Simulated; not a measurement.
# Co2Cu4O6, PBE: a self-consistent calculation at fixed positions

Program: an electronic-structure code (development build), plane waves with its own PAW datasets. The cell is strained, with displaced atoms. It was generated, and needn't be a real material.

## Input

Lengths are in Å, energies in eV and positions fractional. Keys for the starting density, mixing and convergence are left out.

```yaml
crystal:
  lattice:
    - [9.657623, 0.06572, -0.022875]
    - [0.027802, 4.054189, 0.026082]
    - [-0.007775, 0.020957, 3.24777]
  atoms:
    - { symbol: Co, position: [0.243537, 0.248031, 0.335504], spin: 3.0 }
    - { symbol: Co, position: [0.750636, 0.744566, 0.647545], spin: 3.0 }
    - { symbol: Cu, position: [0.084631, 0.760458, 0.795872], spin: 1.0 }
    - { symbol: Cu, position: [0.422032, 0.742164, 0.796597], spin: 1.0 }
    - { symbol: Cu, position: [0.583876, 0.24419, 0.20116], spin: 1.0 }
    - { symbol: Cu, position: [0.913688, 0.265939, 0.192038], spin: 1.0 }
    - { symbol: O, position: [0.244473, 0.761131, 0.442447] }
    - { symbol: O, position: [0.747466, 0.264023, 0.555391] }
    - { symbol: O, position: [0.092732, 0.260442, 0.889879] }
    - { symbol: O, position: [0.410043, 0.262988, 0.868099] }
    - { symbol: O, position: [0.578244, 0.747597, 0.142221] }
    - { symbol: O, position: [0.908705, 0.745079, 0.145348] }
kpoints:
  mp_grid: { grid: [2, 5, 6], shift: [0.5, 0.0, 0.5] }
magnetization:
  spin_polarized: true
scf:
  occupations: { method: fermi_dirac, width: 0.0551 }
hamiltonian:
  pseudopotentials: { kind: paw }
  xc: pbe
basis:
  ecutwfc: 420
```

## Result

- Free energy: -40148.4576 eV per cell, -3345.7048 eV per atom (its zero depends on the PAW datasets)
- Energy extrapolated to zero smearing: -40148.4144 eV per cell
- Valence electrons: 146
- k-points at the start of the run: 30
- Spin: collinear
- Total spin moment of the cell: about 5.7 μB

Electrons near each atom are the smooth valence density's integral over a sphere (radii in Å: Co 1.39, Cu 1.40, O 0.95). The spheres may overlap, only waves up to 11 Å⁻¹ are summed, and the values aren't ionic charges. The spin moments are the program's own, from other spheres that don't overlap.

| Atom | Electrons | Spin moment, μB |
|---|---|---|
| Co 1 | 16.37 | 2.41 |
| Co 2 | 16.29 | 2.37 |
| Cu 3 | 18.78 | -0.09 |
| Cu 4 | 18.90 | -0.07 |
| Cu 5 | 18.85 | 0.01 |
| Cu 6 | 18.82 | 0.03 |
| O 7 | 5.64 | 0.12 |
| O 8 | 5.65 | 0.13 |
| O 9 | 5.62 | 0.09 |
| O 10 | 5.60 | 0.07 |
| O 11 | 5.63 | 0.06 |
| O 12 | 5.62 | 0.09 |

Long-wave Fourier components of the smooth valence density, as the integral over the cell of the density times exp(-iG·r), in electrons:

| h k l | d, Å | Re | Im |
|---|---|---|---|
| 1 0 0 | 9.657 | 0.02 | 0.36 |
| 2 0 0 | 4.828 | 3.19 | -1.76 |
| 0 1 0 | 4.054 | -2.15 | 0.07 |
| 1 1 0 | 3.756 | 3.31 | -2.39 |
| 1 -1 0 | 3.720 | -3.78 | -1.28 |
| 0 0 1 | 3.248 | 7.82 | -1.32 |
| 3 0 0 | 3.219 | -5.92 | -0.01 |
| 2 1 0 | 3.126 | -0.96 | -1.53 |
| 2 -1 0 | 3.084 | 0.22 | -5.19 |
| 1 0 -1 | 3.083 | -10.4 | -0.35 |
| 1 0 1 | 3.074 | 11.0 | -1.75 |
| 2 0 -1 | 2.701 | 34.4 | 0.01 |
| 2 0 1 | 2.689 | 33.5 | 2.35 |
| 0 1 1 | 2.551 | -55.9 | -2.84 |

This state isn't known to be the ground state.
